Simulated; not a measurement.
# SnAu, a composed functional: a self-consistent calculation at fixed positions

Program: an electronic-structure code (development build), plane waves with its own PAW datasets. The cell is a crystal's, with a point defect. It was generated, and needn't be a real material.

## Input

Lengths are in Å, energies in eV and positions fractional. Keys for the starting density, mixing and convergence are left out.

```yaml
crystal:
  lattice:
    - [0.032024, 3.32166, 3.29573]
    - [3.361924, 0.012535, 3.315219]
    - [3.357204, 3.33643, 0.017255]
  atoms:
    - { symbol: Sn, position: [0.98059, 0.014283, 0.01931] }
    - { symbol: Au, position: [0.309174, 0.20891, 0.169805] }
kpoints:
  mp_grid: { grid: [5, 5, 5], shift: [0.5, 0.5, 0.5] }
magnetization:
  spin_polarized: false
scf:
  occupations: { method: fermi_dirac, width: 0.0827 }
  lower_state_search: "off"
hamiltonian:
  pseudopotentials: { kind: paw }
  xc: { exchange: r2scan, correlation: pbesol }
basis:
  ecutwfc: 500
```

## Result

- Free energy: -19224.0308 eV per cell, -9612.0154 eV per atom (its zero depends on the PAW datasets)
- Energy extrapolated to zero smearing: -19224.0136 eV per cell
- Valence electrons: 33
- k-points at the start of the run: 63
- Spin: not polarised

Electrons near each atom are the smooth valence density's integral over a sphere (radii in Å: Sn 1.40, Au 1.40). The spheres may overlap, only waves up to 11 Å⁻¹ are summed, and the values aren't ionic charges.

| Atom | Electrons |
|---|---|
| Sn 1 | 12.10 |
| Au 2 | 17.83 |

Long-wave Fourier components of the smooth valence density, as its integral over the cell times exp(-iG·r), in electrons:

| h k l | d, Å | Re | Im |
|---|---|---|---|
| 1 1 1 | 3.858 | 4.23 | 12.1 |
| 0 1 0 | 3.839 | 13.2 | -14.4 |
| 0 0 1 | 3.832 | 16.4 | -13.4 |
| 1 0 0 | 3.809 | 4.40 | -11.8 |
| 0 1 1 | 3.343 | -0.63 | -10.7 |
| 1 0 1 | 3.323 | -3.84 | -1.66 |
| 1 1 0 | 3.297 | -3.84 | 1.72 |
| 1 1 2 | 2.366 | 12.0 | 5.73 |
| 1 2 1 | 2.361 | 13.5 | 4.33 |
| 1 -1 0 | 2.347 | 13.5 | -3.97 |
| 0 1 -1 | 2.341 | 15.2 | -1.97 |
| 2 1 1 | 2.339 | 15.2 | 0.36 |
| 1 0 -1 | 2.334 | 11.9 | -5.32 |
| 1 2 2 | 2.023 | 11.7 | -4.49 |

This state isn't known to be the ground state.
